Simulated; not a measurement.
# Ru2Ti2, HSE06: a self-consistent calculation at fixed positions

Program: an electronic-structure code (development build), plane waves with its own PAW datasets. The cell is a known structure type with other elements put in, at an estimated volume. It was generated, and needn't be a real material.

## Input

Lengths are in Å, energies in eV and positions fractional. Keys for the starting density, mixing and convergence are left out.

```yaml
crystal:
  lattice:
    - [4.00435003, 0.0, 0.0]
    - [0.0, 4.00435003, 0.0]
    - [0.0, 0.0, 3.73241763]
  atoms:
    - { symbol: Ru, position: [0.5, 0.5, 0.0], spin: 2.0 }
    - { symbol: Ru, position: [0.0, 0.0, 0.0], spin: 2.0 }
    - { symbol: Ti, position: [0.0, 0.5, 0.5], spin: 1.0 }
    - { symbol: Ti, position: [0.5, 0.0, 0.5], spin: 1.0 }
kpoints:
  mp_grid: { grid: [5, 5, 5], shift: [0, 0, 0] }
magnetization:
  spin_polarized: true
scf:
  occupations: { method: fermi_dirac }
hamiltonian:
  pseudopotentials: { kind: paw }
  xc: hse06
basis:
  ecutwfc: 420
```

## Result

- Free energy: -16760.3561 eV per cell, -4190.0890 eV per atom (its zero depends on the PAW datasets)
- Energy extrapolated to zero smearing: -16760.3115 eV per cell
- Valence electrons: 56
- k-points at the start of the run: 18
- Spin: collinear
- Total spin moment of the cell: about 0.6 μB

Electrons near each atom are the smooth valence density's integral over a sphere (radii in Å: Ru 1.40, Ti 1.40). The spheres may overlap, only waves up to 11 Å⁻¹ are summed, and the values aren't ionic charges. The spin moments are the program's own, from other spheres that don't overlap.

| Atom | Electrons | Spin moment, μB |
|---|---|---|
| Ru 1 | 15.32 | 0.53 |
| Ru 2 | 15.32 | 0.53 |
| Ti 3 | 11.05 | -0.20 |
| Ti 4 | 11.05 | -0.20 |

Long-wave Fourier components of the smooth valence density, as the integral over the cell of the density times exp(-iG·r), in electrons:

| h k l | d, Å | Re | Im |
|---|---|---|---|
| 0 0 1 | 3.732 | 6.08 | 0.00 |
| 1 1 0 | 2.832 | 4.53 | 0.00 |
| 1 -1 0 | 2.832 | 4.53 | 0.00 |
| 1 1 1 | 2.256 | 24.7 | 0.00 |
| 1 1 -1 | 2.256 | 24.7 | 0.00 |
| 1 -1 1 | 2.256 | 24.7 | 0.00 |
| 1 -1 -1 | 2.256 | 24.7 | 0.00 |
| 0 2 0 | 2.002 | 21.0 | 0.00 |
| 2 0 0 | 2.002 | 21.0 | 0.00 |
| 0 0 2 | 1.866 | 18.5 | 0.00 |
| 0 2 1 | 1.764 | 1.02 | 0.00 |
| 0 2 -1 | 1.764 | 1.02 | 0.00 |
| 2 0 1 | 1.764 | 1.02 | 0.00 |
| 2 0 -1 | 1.764 | 1.02 | 0.00 |

This state isn't known to be the ground state.
